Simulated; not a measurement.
# Ca2Ir2F6, PBE: a self-consistent calculation at fixed positions

Program: an electronic-structure code (development build), plane waves with its own PAW datasets. The cell is a known structure type with other elements put in, at an estimated volume. It was generated, and needn't be a real material.

## Input

Lengths are in Å, energies in eV and positions fractional. Keys for the starting density, mixing and convergence are left out.

```yaml
crystal:
  lattice:
    - [3.24889505, 0.0, 0.0]
    - [1.62444752, -5.1189444, 0.0]
    - [0.0, 0.0, -7.56073241]
  atoms:
    - { symbol: Ca, position: [0.25035, 0.4993, 0.75] }
    - { symbol: Ca, position: [0.74965, 0.5007, 0.25] }
    - { symbol: Ir, position: [0.0, 0.0, 0.0] }
    - { symbol: Ir, position: [0.0, 0.0, 0.5] }
    - { symbol: F, position: [0.92505, 0.1499, 0.75] }
    - { symbol: F, position: [0.07495, 0.8501, 0.25] }
    - { symbol: F, position: [0.62719, 0.74562, 0.94964] }
    - { symbol: F, position: [0.37281, 0.25438, 0.44964] }
    - { symbol: F, position: [0.37281, 0.25438, 0.05036] }
    - { symbol: F, position: [0.62719, 0.74562, 0.55036] }
kpoints:
  mp_grid: { grid: [6, 4, 3], shift: [0.5, 0.5, 0.5] }
magnetization:
  spin_polarized: false
scf:
  occupations: { method: fermi_dirac }
hamiltonian:
  pseudopotentials: { kind: paw }
  xc: pbe
basis:
  ecutwfc: 420
```

## Result

- Free energy: -32350.2218 eV per cell, -3235.0222 eV per atom (its zero depends on the PAW datasets)
- Energy extrapolated to zero smearing: -32350.1104 eV per cell
- Valence electrons: 96
- k-points at the start of the run: 24
- Spin: not polarised

Electrons near each atom are the smooth valence density's integral over a sphere (radii in Å: Ca 1.40, Ir 1.40, F 0.96). The spheres may overlap, only waves up to 11 Å⁻¹ are summed, and the values aren't ionic charges.

| Atom | Electrons |
|---|---|
| Ca 1 | 8.47 |
| Ca 2 | 8.47 |
| Ir 3 | 16.23 |
| Ir 4 | 16.23 |
| F 5 | 6.79 |
| F 6 | 6.79 |
| F 7 | 6.74 |
| F 8 | 6.74 |
| F 9 | 6.74 |
| F 10 | 6.74 |

Long-wave Fourier components of the smooth valence density, as its integral over the cell times exp(-iG·r), in electrons:

| h k l | d, Å | Re | Im |
|---|---|---|---|
| 0 1 0 | 5.119 | 19.2 | 0.00 |
| 0 1 1 | 4.239 | 2.26 | 0.00 |
| 0 1 -1 | 4.239 | -2.26 | 0.00 |
| 0 0 2 | 3.780 | 18.2 | 0.00 |
| 1 0 0 | 3.097 | 15.2 | 0.00 |
| 1 1 0 | 3.097 | 15.1 | 0.00 |
| 0 1 2 | 3.041 | 24.6 | 0.00 |
| 0 1 -2 | 3.041 | 24.6 | 0.00 |
| 1 0 1 | 2.866 | 1.29 | 0.00 |
| 1 0 -1 | 2.866 | -1.29 | 0.00 |
| 1 1 1 | 2.866 | -1.29 | 0.00 |
| 1 1 -1 | 2.866 | 1.29 | 0.00 |
| 0 2 0 | 2.559 | 3.68 | 0.00 |
| 0 2 1 | 2.424 | 9.11 | 0.00 |

This state isn't known to be the ground state.
